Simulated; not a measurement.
# F6FeNb, r2SCAN +U: a self-consistent calculation at fixed positions

Program: an electronic-structure code (development build), plane waves with its own PAW datasets. The cell is strained, with displaced atoms. It was generated, and needn't be a real material.

## Input

Lengths are in Å, energies in eV and positions fractional. Keys for the starting density, mixing and convergence are left out.

```yaml
crystal:
  lattice:
    - [5.48077, 0.07697, -0.035439]
    - [-2.673727, 4.856205, -0.022143]
    - [-2.748835, 1.553243, 4.669517]
  atoms:
    - { symbol: F, position: [0.330051, 0.249331, 0.246167] }
    - { symbol: F, position: [0.739522, 0.834977, 0.253875] }
    - { symbol: F, position: [0.175304, 0.638657, 0.284494] }
    - { symbol: F, position: [0.63221, 0.728346, 0.732608] }
    - { symbol: F, position: [0.285735, 0.183585, 0.752363] }
    - { symbol: F, position: [0.827608, 0.355074, 0.745023] }
    - { symbol: Fe, position: [0.996595, 0.995424, 0.00031] }
    - { symbol: Nb, position: [0.489933, 0.507364, 0.488091] }
kpoints:
  mp_grid: { grid: [4, 4, 4], shift: [0.5, 0.0, 0.0] }
magnetization:
  spin_polarized: true
scf:
  occupations: { method: fermi_dirac, width: 0.0643 }
hamiltonian:
  pseudopotentials: { kind: paw }
  xc: r2scan
  hubbard:
    projectors: all-electron-ortho-atomic
    sites: [{ species: Fe, l: d, u: 4.32, j: 0.55 }]
basis:
  ecutwfc: 500
```

## Result

- Free energy: -13913.0163 eV per cell, -1739.1270 eV per atom (its zero depends on the PAW datasets)
- Energy extrapolated to zero smearing: -13913.0155 eV per cell
- Valence electrons: 71
- k-points at the start of the run: 32
- Spin: collinear
- Total spin moment of the cell: about 3.0 μB

Electrons near each atom are the smooth valence density's integral over a sphere (radii in Å: F 0.96, Fe 1.40, Nb 1.40). The spheres may overlap, only waves up to 11 Å⁻¹ are summed, and the values aren't ionic charges. The spin moments are the program's own, from other spheres that don't overlap.

| Atom | Electrons | Spin moment, μB |
|---|---|---|
| F 1 | 6.77 | 0.00 |
| F 2 | 6.76 | 0.00 |
| F 3 | 6.83 | 0.02 |
| F 4 | 6.79 | -0.02 |
| F 5 | 6.77 | -0.01 |
| F 6 | 6.77 | 0.02 |
| Fe 7 | 14.94 | 3.50 |
| Nb 8 | 12.09 | -0.40 |

Eigenvalues of the Hubbard occupation matrices (spin up; spin down):

- Fe 7 3d: 0.99 0.99 1.00 1.00 1.00; 0.02 0.03 0.05 0.07 0.99

Long-wave Fourier components of the smooth valence density, as its integral over the cell times exp(-iG·r), in electrons:

| h k l | d, Å | Re | Im |
|---|---|---|---|
| 0 0 1 | 4.664 | 1.92 | -0.56 |
| 0 1 0 | 4.642 | 1.12 | 0.17 |
| 1 0 0 | 4.545 | 0.75 | -1.06 |
| 1 -1 -1 | 4.481 | 1.93 | -0.47 |
| 1 0 -1 | 4.016 | 29.3 | 2.30 |
| 0 1 1 | 3.979 | 30.1 | -2.77 |
| 1 -1 0 | 3.910 | 29.3 | 1.45 |
| 0 1 -1 | 2.868 | 11.0 | -0.85 |
| 1 1 0 | 2.837 | 3.39 | 0.53 |
| 1 -1 -2 | 2.816 | 9.37 | 2.03 |
| 1 0 1 | 2.809 | 9.41 | -0.47 |
| 1 -2 -1 | 2.769 | 4.48 | 0.91 |
| 2 -1 -1 | 2.739 | 4.10 | 1.31 |
| 1 1 -1 | 2.447 | -13.1 | -0.46 |

This state isn't known to be the ground state.
